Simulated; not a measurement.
# Pu, ωPBEh: a self-consistent calculation at fixed positions

Program: an electronic-structure code (development build), plane waves with its own PAW datasets. The cell is a known structure type with other elements put in, at an estimated volume. It was generated, and needn't be a real material.

## Input

Lengths are in Å, energies in eV and positions fractional. Keys for the starting density, mixing and convergence are left out.

```yaml
crystal:
  lattice:
    - [-1.991296, 1.991296, 1.991296]
    - [1.991296, -1.991296, 1.991296]
    - [1.991296, 1.991296, -1.991296]
  atoms:
    - { symbol: Pu, position: [0.0, 0.0, 0.0], spin: 5.0 }
kpoints:
  mp_grid: { grid: [4, 4, 4], shift: [0, 0, 0] }
magnetization:
  spin_polarized: true
scf:
  occupations: { method: fermi_dirac }
hamiltonian:
  pseudopotentials: { kind: paw }
  xc: wpbeh
basis:
  ecutwfc: 420
```

## Result

The hybrid ran on the mesh above. Its free energy and density were then corrected to a 6×6×6 mesh, by adding the change that a PBE run showed between the two meshes.

- Free energy: -15054.6531 eV per cell, -15054.6531 eV per atom (its zero depends on the PAW datasets)
- Valence electrons: 16
- Spin: collinear
- Total spin moment of the cell: about 6.1 μB

Electrons near each atom are the smooth valence density's integral over a sphere (radii in Å: Pu 1.40). The spheres may overlap, only waves up to 11 Å⁻¹ are summed, and the values aren't ionic charges. The spin moments are the program's own, from other spheres that don't overlap.

| Atom | Electrons | Spin moment, μB |
|---|---|---|
| Pu 1 | 13.26 | 5.47 |

Long-wave Fourier components of the smooth valence density, as the integral over the cell of the density times exp(-iG·r), in electrons:

| h k l | d, Å | Re | Im |
|---|---|---|---|
| 1 0 0 | 2.816 | 6.77 | 0.00 |
| 0 0 1 | 2.816 | 6.78 | 0.00 |
| 0 1 0 | 2.816 | 6.78 | 0.00 |
| 0 1 -1 | 2.816 | 6.77 | 0.00 |
| 1 0 -1 | 2.816 | 6.78 | 0.00 |
| 1 -1 0 | 2.816 | 6.78 | 0.00 |
| 1 1 -1 | 1.991 | 3.57 | 0.00 |
| 1 -1 1 | 1.991 | 3.57 | 0.00 |
| 1 -1 -1 | 1.991 | 3.55 | 0.00 |
| 1 1 0 | 1.626 | 1.73 | 0.00 |
| 0 1 1 | 1.626 | 1.76 | 0.00 |
| 0 1 -2 | 1.626 | 1.73 | 0.00 |
| 0 2 -1 | 1.626 | 1.73 | 0.00 |
| 1 0 1 | 1.626 | 1.73 | 0.00 |

This state isn't known to be the ground state. The atoms' spin moments are those before the correction to the finer mesh. An open f shell has many self-consistent states, and a run often ends in a higher one.
